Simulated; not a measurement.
# La3Rh3Ga9, a composed functional: a self-consistent calculation at fixed positions

Program: an electronic-structure code (development build), plane waves with its own PAW datasets. The cell is a slab in vacuum. It was generated, and needn't be a real material.

## Input

Lengths are in Å, energies in eV and positions fractional. Keys for the starting density, mixing and convergence are left out.

```yaml
crystal:
  lattice:
    - [5.5919, 0.0, 0.0]
    - [1.429405, -3.967194, 0.0]
    - [0.0, 0.0, 21.210936]
  atoms:
    - { symbol: La, position: [0.769666, 0.112309, 0.024487] }
    - { symbol: La, position: [0.008873, 0.96899, 0.209928] }
    - { symbol: La, position: [0.265193, 0.824892, 0.395077] }
    - { symbol: Rh, position: [0.088733, 0.448935, 0.093154] }
    - { symbol: Rh, position: [0.334766, 0.312396, 0.280317] }
    - { symbol: Rh, position: [0.58199, 0.171015, 0.469711] }
    - { symbol: Ga, position: [0.455578, 0.244789, 0.164269] }
    - { symbol: Ga, position: [0.703634, 0.106605, 0.346036] }
    - { symbol: Ga, position: [0.949269, 0.980668, 0.534458] }
    - { symbol: Ga, position: [0.329338, 0.833067, 0.068511] }
    - { symbol: Ga, position: [0.582059, 0.689496, 0.254098] }
    - { symbol: Ga, position: [0.819971, 0.549537, 0.441731] }
    - { symbol: Ga, position: [0.679678, 0.640447, 0.137773] }
    - { symbol: Ga, position: [0.936283, 0.500763, 0.32462] }
    - { symbol: Ga, position: [0.189041, 0.359201, 0.509497] }
kpoints:
  mp_grid: { grid: [4, 5, 1], shift: [0.5, 0.0, 0.0] }
magnetization:
  spin_polarized: false
scf:
  occupations: { method: fermi_dirac }
  lower_state_search: "off"
hamiltonian:
  pseudopotentials: { kind: paw }
  xc:
    exchange: { pbe: { weight: 1.0, kappa: 0.59, mu: 0.1646 } }
    correlation: { pbe: { weight: 1.0, beta: 0.078 } }
basis:
  ecutwfc: 420
```

## Result

- Free energy: -71401.0331 eV per cell, -4760.0689 eV per atom (its zero depends on the PAW datasets)
- Energy extrapolated to zero smearing: -71400.8987 eV per cell
- Valence electrons: 201
- k-points at the start of the run: 10
- Spin: not polarised

Electrons near each atom are the smooth valence density's integral over a sphere (radii in Å: La 1.40, Rh 1.40, Ga 1.40). The spheres may overlap, only waves up to 11 Å⁻¹ are summed, and the values aren't ionic charges.

| Atom | Electrons |
|---|---|
| La 1 | 8.21 |
| La 2 | 8.31 |
| La 3 | 8.29 |
| Rh 4 | 16.45 |
| Rh 5 | 16.59 |
| Rh 6 | 16.52 |
| Ga 7 | 12.37 |
| Ga 8 | 12.36 |
| Ga 9 | 12.06 |
| Ga 10 | 12.25 |
| Ga 11 | 12.36 |
| Ga 12 | 12.31 |
| Ga 13 | 12.61 |
| Ga 14 | 12.66 |
| Ga 15 | 12.43 |

Long-wave Fourier components of the smooth valence density, as its integral over the cell times exp(-iG·r), in electrons:

| h k l | d, Å | Re | Im |
|---|---|---|---|
| 0 0 1 | 21.211 | -25.2 | -110 |
| 0 0 2 | 10.605 | 18.6 | -10.1 |
| 0 0 3 | 7.070 | -23.5 | -25.0 |
| 0 0 4 | 5.303 | 14.8 | -22.8 |
| 1 0 0 | 5.261 | -3.97 | 7.52 |
| 1 0 1 | 5.106 | -3.96 | 2.14 |
| 1 0 -1 | 5.106 | -11.9 | -27.8 |
| 1 0 2 | 4.713 | 2.11 | 0.52 |
| 1 0 -2 | 4.713 | 34.5 | 3.46 |
| 0 0 5 | 4.242 | -42.8 | -6.93 |
| 1 0 3 | 4.221 | 9.28 | -0.51 |
| 1 0 -3 | 4.221 | 0.38 | 4.11 |
| 0 1 0 | 3.967 | -11.7 | -18.5 |
| 0 1 1 | 3.900 | -10.9 | 34.5 |

This state isn't known to be the ground state.
